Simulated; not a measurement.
# Sc2, r2SCAN: a self-consistent calculation at fixed positions

Program: an electronic-structure code (development build), plane waves with its own PAW datasets. The cell is a known structure type with other elements put in, at an estimated volume. It was generated, and needn't be a real material.

## Input

Lengths are in Å, energies in eV and positions fractional. Keys for the starting density, mixing and convergence are left out.

```yaml
crystal:
  lattice:
    - [-2.884798, 0.0, 0.0]
    - [1.442399, 0.0, 4.640409]
    - [1.442399, 2.63401, 0.0]
  atoms:
    - { symbol: Sc, position: [0.0, 0.0, 0.0] }
    - { symbol: Sc, position: [0.25, 0.5, 0.5] }
kpoints:
  mp_grid: { grid: [7, 4, 7], shift: [0.0, 0.0, 0.5] }
magnetization:
  spin_polarized: false
scf:
  occupations: { method: fermi_dirac }
  lower_state_search: "off"
hamiltonian:
  pseudopotentials: { kind: paw }
  xc: r2scan
basis:
  ecutwfc: 500
```

## Result

- Free energy: -4279.9071 eV per cell, -2139.9535 eV per atom (its zero depends on the PAW datasets)
- Energy extrapolated to zero smearing: -4279.8656 eV per cell
- Valence electrons: 22
- k-points at the start of the run: 60
- Spin: not polarised

Electrons near each atom are the smooth valence density's integral over a sphere (radii in Å: Sc 1.40). The spheres may overlap, only waves up to 11 Å⁻¹ are summed, and the values aren't ionic charges.

| Atom | Electrons |
|---|---|
| Sc 1 | 9.94 |
| Sc 2 | 9.94 |

Long-wave Fourier components of the smooth valence density, as its integral over the cell times exp(-iG·r), in electrons:

| h k l | d, Å | Re | Im |
|---|---|---|---|
| 1 0 0 | 2.441 | 5.16 | -5.16 |
| 1 0 -1 | 2.441 | 5.16 | 5.16 |
| 1 -1 0 | 2.441 | 5.16 | 5.16 |
| 1 -1 -1 | 2.441 | 5.16 | -5.16 |
| 0 2 0 | 2.320 | 9.79 | 0.00 |
| 0 1 1 | 2.291 | 9.64 | 0.00 |
| 0 1 -1 | 2.291 | 9.64 | 0.00 |
| 1 1 0 | 1.959 | 4.07 | 4.07 |
| 1 1 -1 | 1.959 | 4.07 | -4.07 |
| 1 -2 0 | 1.959 | 4.07 | -4.07 |
| 1 -2 -1 | 1.959 | 4.07 | 4.07 |
| 1 2 0 | 1.497 | 2.43 | -2.43 |
| 1 2 -1 | 1.497 | 2.43 | 2.43 |
| 1 -3 0 | 1.497 | 2.43 | 2.43 |

This state isn't known to be the ground state.
